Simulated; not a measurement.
# Cu4C8N8Se8, a composed functional: a self-consistent calculation at fixed positions

Program: an electronic-structure code (development build), plane waves with its own PAW datasets. The cell is disordered. It was generated, and needn't be a real material.

## Input

Lengths are in Å, energies in eV and positions fractional. Keys for the starting density, mixing and convergence are left out.

```yaml
crystal:
  lattice:
    - [7.423559, 0.722531, 0.420568]
    - [-0.469069, 9.158522, 0.019404]
    - [0.246054, -0.088732, 8.649549]
  atoms:
    - { symbol: Cu, position: [0.193196, 0.602982, 0.715066], spin: 1.0 }
    - { symbol: Cu, position: [0.476972, 0.008671, 0.204732], spin: 1.0 }
    - { symbol: Cu, position: [0.181826, 0.887881, 0.475783], spin: 1.0 }
    - { symbol: Cu, position: [0.424298, 0.478387, 0.004479], spin: 1.0 }
    - { symbol: C, position: [0.891206, 0.610371, 0.109414] }
    - { symbol: C, position: [0.434253, 0.174226, 0.932975] }
    - { symbol: C, position: [0.998731, 0.152248, 0.139928] }
    - { symbol: C, position: [0.03052, 0.012619, 0.766257] }
    - { symbol: C, position: [0.261393, 0.272963, 0.207035] }
    - { symbol: C, position: [0.881301, 0.79338, 0.730074] }
    - { symbol: C, position: [0.708721, 0.063917, 0.803245] }
    - { symbol: C, position: [0.065552, 0.387838, 0.017628] }
    - { symbol: "N", position: [0.627014, 0.536077, 0.256894] }
    - { symbol: "N", position: [0.896446, 0.393708, 0.653682] }
    - { symbol: "N", position: [0.6061, 0.284171, 0.276173] }
    - { symbol: "N", position: [0.890412, 0.058731, 0.383742] }
    - { symbol: "N", position: [0.432098, 0.653003, 0.448654] }
    - { symbol: "N", position: [0.490258, 0.407169, 0.504292] }
    - { symbol: "N", position: [0.788025, 0.434711, 0.91305] }
    - { symbol: "N", position: [0.723023, 0.208606, 0.029124] }
    - { symbol: Se, position: [0.623123, 0.601737, 0.698557] }
    - { symbol: Se, position: [0.562379, 0.116554, 0.534494] }
    - { symbol: Se, position: [0.406588, 0.897999, 0.779277] }
    - { symbol: Se, position: [0.216543, 0.256317, 0.703648] }
    - { symbol: Se, position: [0.220501, 0.778136, 0.088069] }
    - { symbol: Se, position: [0.848809, 0.90267, 0.031909] }
    - { symbol: Se, position: [0.748826, 0.788593, 0.369861] }
    - { symbol: Se, position: [0.06731, 0.489021, 0.383771] }
kpoints:
  mp_grid: { grid: [3, 2, 2], shift: [0.0, 0.0, 0.0] }
magnetization:
  spin_polarized: true
scf:
  occupations: { method: cold, width: 0.0212 }
hamiltonian:
  pseudopotentials: { kind: paw }
  xc:
    exchange: { pbe: { weight: 1.0, kappa: 0.609, mu: 0.2193 } }
    correlation: { pbe: { weight: 1.0, beta: 0.0355 } }
basis:
  ecutwfc: 420
```

## Result

- Free energy: -75330.1496 eV per cell, -2690.3625 eV per atom (its zero depends on the PAW datasets)
- Energy extrapolated to zero smearing: -75330.1495 eV per cell
- Valence electrons: 276
- k-points at the start of the run: 8
- Spin: collinear

Electrons near each atom are the smooth valence density's integral over a sphere (radii in Å: Cu 1.40, C 1.06, N 1.02, Se 1.40). The spheres may overlap, only waves up to 11 Å⁻¹ are summed, and the values aren't ionic charges. The spin moments are the program's own, from other spheres that don't overlap.

| Atom | Electrons | Spin moment, μB |
|---|---|---|
| Cu 1 | 17.81 | 0.01 |
| Cu 2 | 17.82 | -0.01 |
| Cu 3 | 17.78 | 0.00 |
| Cu 4 | 17.79 | 0.01 |
| C 5 | 2.89 | -0.01 |
| C 6 | 2.93 | -0.02 |
| C 7 | 2.89 | -0.17 |
| C 8 | 2.93 | 0.03 |
| C 9 | 2.92 | 0.06 |
| C 10 | 2.93 | 0.19 |
| C 11 | 2.94 | -0.10 |
| C 12 | 2.90 | 0.12 |
| N 13 | 4.09 | 1.25 |
| N 14 | 4.09 | 1.23 |
| N 15 | 4.08 | -1.26 |
| N 16 | 4.13 | 1.13 |
| N 17 | 4.13 | -0.94 |
| N 18 | 4.10 | 1.37 |
| N 19 | 4.11 | -0.85 |
| N 20 | 4.11 | 0.71 |
| Se 21 | 14.45 | -0.06 |
| Se 22 | 14.49 | -0.09 |
| Se 23 | 14.51 | -0.01 |
| Se 24 | 14.50 | -0.05 |
| Se 25 | 14.55 | 0.05 |
| Se 26 | 14.49 | 0.02 |
| Se 27 | 14.48 | -0.11 |
| Se 28 | 14.44 | -0.13 |

Long-wave Fourier components of the smooth valence density, as its integral over the cell times exp(-iG·r), in electrons:

| h k l | d, Å | Re | Im |
|---|---|---|---|
| 0 1 0 | 9.160 | 4.68 | 27.8 |
| 0 0 1 | 8.623 | -7.08 | 6.53 |
| 1 0 0 | 7.436 | -25.5 | -24.6 |
| 0 1 -1 | 6.321 | -5.68 | 16.9 |
| 0 1 1 | 6.237 | -0.31 | -22.5 |
| 1 1 0 | 5.910 | -4.85 | 21.9 |
| 1 0 1 | 5.881 | 13.6 | 0.90 |
| 1 -1 0 | 5.645 | -14.4 | -1.05 |
| 1 0 -1 | 5.411 | -26.4 | 5.67 |
| 1 1 1 | 5.013 | 31.8 | 17.1 |
| 1 -1 1 | 4.887 | 2.68 | 16.6 |
| 1 1 -1 | 4.748 | 6.07 | 2.79 |
| 0 2 0 | 4.580 | 30.3 | 12.5 |
| 1 -1 -1 | 4.574 | 21.3 | 3.32 |

This state isn't known to be the ground state.
